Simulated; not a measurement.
# S4Nb2Sn2, a composed functional: a self-consistent calculation at fixed positions

Program: an electronic-structure code (development build), plane waves with its own PAW datasets. The cell is strained, with displaced atoms. It was generated, and needn't be a real material.

## Input

Lengths are in Å, energies in eV and positions fractional. Keys for the starting density, mixing and convergence are left out.

```yaml
crystal:
  lattice:
    - [3.295032, 0.007522, -0.000561]
    - [-1.641002, 2.845498, -0.011291]
    - [-0.002934, -0.069826, 17.147371]
  atoms:
    - { symbol: S, position: [0.073064, 0.028263, 0.165587] }
    - { symbol: S, position: [0.991649, 0.97311, 0.65904] }
    - { symbol: S, position: [0.936616, 0.989824, 0.342079] }
    - { symbol: S, position: [0.008911, 0.003741, 0.843734] }
    - { symbol: Nb, position: [0.337495, 0.670862, 0.238326] }
    - { symbol: Nb, position: [0.646374, 0.358294, 0.749251] }
    - { symbol: Sn, position: [0.001248, 0.971161, 0.00146] }
    - { symbol: Sn, position: [0.002755, 0.979257, 0.499661] }
kpoints:
  mp_grid: { grid: [6, 6, 1], shift: [0.0, 0.0, 0.5] }
magnetization:
  spin_polarized: false
scf:
  occupations: { method: methfessel_paxton, width: 0.1999 }
  lower_state_search: "off"
hamiltonian:
  pseudopotentials: { kind: paw }
  xc:
    exchange: { pbe: { weight: 1.0, kappa: 0.97, mu: 0.1238 } }
    correlation: pbesol
basis:
  ecutwfc: 420
```

## Result

- Free energy: -24442.9773 eV per cell, -3055.3722 eV per atom (its zero depends on the PAW datasets)
- Energy extrapolated to zero smearing: -24442.9753 eV per cell
- Valence electrons: 78
- k-points at the start of the run: 20
- Spin: not polarised

Electrons near each atom are the smooth valence density's integral over a sphere (radii in Å: S 1.32, Nb 1.40, Sn 1.40). The spheres may overlap, only waves up to 11 Å⁻¹ are summed, and the values aren't ionic charges.

| Atom | Electrons |
|---|---|
| S 1 | 5.89 |
| S 2 | 5.54 |
| S 3 | 5.35 |
| S 4 | 5.47 |
| Nb 5 | 11.87 |
| Nb 6 | 11.58 |
| Sn 7 | 12.12 |
| Sn 8 | 12.12 |

Long-wave Fourier components of the smooth valence density, as the integral over the cell of the density times exp(-iG·r), in electrons:

| h k l | d, Å | Re | Im |
|---|---|---|---|
| 0 0 1 | 17.147 | 0.71 | -0.28 |
| 0 0 2 | 8.573 | -7.01 | -1.70 |
| 0 0 3 | 5.716 | -2.17 | 0.08 |
| 0 0 4 | 4.287 | 28.4 | 3.18 |
| 0 0 5 | 3.429 | 3.06 | -0.32 |
| 1 0 0 | 2.858 | 17.3 | -0.75 |
| 0 0 6 | 2.858 | 12.8 | -4.26 |
| 0 1 0 | 2.849 | 17.6 | 3.14 |
| 1 -1 0 | 2.847 | 19.7 | -3.49 |
| 1 0 -1 | 2.821 | 10.2 | -1.19 |
| 1 0 1 | 2.817 | -10.8 | -1.85 |
| 0 1 -1 | 2.814 | -10.2 | 1.40 |
| 1 -1 1 | 2.810 | 11.6 | 1.16 |
| 0 1 1 | 2.807 | 9.55 | -0.80 |

This state isn't known to be the ground state.
